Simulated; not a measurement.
# Br6GeZn, LDA with spin-orbit coupling: a self-consistent calculation at fixed positions

Program: an electronic-structure code (development build), plane waves with its own PAW datasets. The cell is a crystal's, with a point defect. It was generated, and needn't be a real material.

## Input

Lengths are in Å, energies in eV and positions fractional. Keys for the starting density, mixing and convergence are left out.

```yaml
crystal:
  lattice:
    - [3.270714, 5.643278, -0.017268]
    - [3.33397, -5.679957, -0.030608]
    - [2.421814, -0.021467, -7.059523]
  atoms:
    - { symbol: Br, position: [0.742924, 0.744495, 0.744599] }
    - { symbol: Br, position: [0.252693, 0.251959, 0.262114] }
    - { symbol: Br, position: [0.418824, 0.111515, 0.773741] }
    - { symbol: Br, position: [0.882797, 0.57494, 0.235483] }
    - { symbol: Br, position: [0.574375, 0.889901, 0.230277] }
    - { symbol: Br, position: [0.11521, 0.432181, 0.763383] }
    - { symbol: Ge, position: [0.453553, 0.459969, 0.658506] }
    - { symbol: Zn, position: [0.548862, 0.542002, 0.334504] }
kpoints:
  mp_grid: { grid: [4, 4, 3], shift: [0.0, 0.5, 0.5] }
magnetization:
  noncollinear: true
  spin_orbit: true
scf:
  occupations: { method: fermi_dirac }
hamiltonian:
  pseudopotentials: { kind: paw_fr }
  xc: lda
basis:
  ecutwfc: 420
```

## Result

- Free energy: -23628.5370 eV per cell, -2953.5671 eV per atom (its zero depends on the PAW datasets)
- Energy extrapolated to zero smearing: -23628.4540 eV per cell
- Valence electrons: 68
- k-points at the start of the run: 24
- Spin: spinor wavefunctions, with every site's spin moment under 0.01 μB

Electrons near each atom are the smooth valence density's integral over a sphere (radii in Å: Br 1.40, Ge 1.40, Zn 1.40). The spheres may overlap, only waves up to 11 Å⁻¹ are summed, and the values aren't ionic charges.

| Atom | Electrons |
|---|---|
| Br 1 | 6.10 |
| Br 2 | 6.09 |
| Br 3 | 6.11 |
| Br 4 | 6.18 |
| Br 5 | 6.05 |
| Br 6 | 6.17 |
| Ge 7 | 13.64 |
| Zn 8 | 12.28 |

Long-wave Fourier components of the smooth valence density, as its integral over the cell times exp(-iG·r), in electrons:

| h k l | d, Å | Re | Im |
|---|---|---|---|
| 0 0 1 | 7.042 | -10.5 | 0.92 |
| 1 -1 0 | 5.661 | 25.4 | -0.16 |
| 0 1 0 | 5.482 | -23.5 | -0.11 |
| 1 0 0 | 5.437 | -23.3 | -0.47 |
| 0 1 1 | 5.111 | 17.0 | -0.92 |
| 1 0 1 | 5.067 | 17.4 | -0.61 |
| 1 -1 -1 | 4.417 | -11.5 | -1.19 |
| 1 -1 1 | 4.407 | -13.2 | 0.82 |
| 0 1 -1 | 3.818 | 5.47 | 1.48 |
| 1 0 -1 | 3.806 | 3.53 | 1.31 |
| 0 0 2 | 3.521 | -30.0 | -1.16 |
| 0 1 2 | 3.458 | 7.75 | 1.38 |
| 1 0 2 | 3.442 | 6.71 | 1.26 |
| 1 1 1 | 3.280 | -20.7 | 0.46 |

This state isn't known to be the ground state.
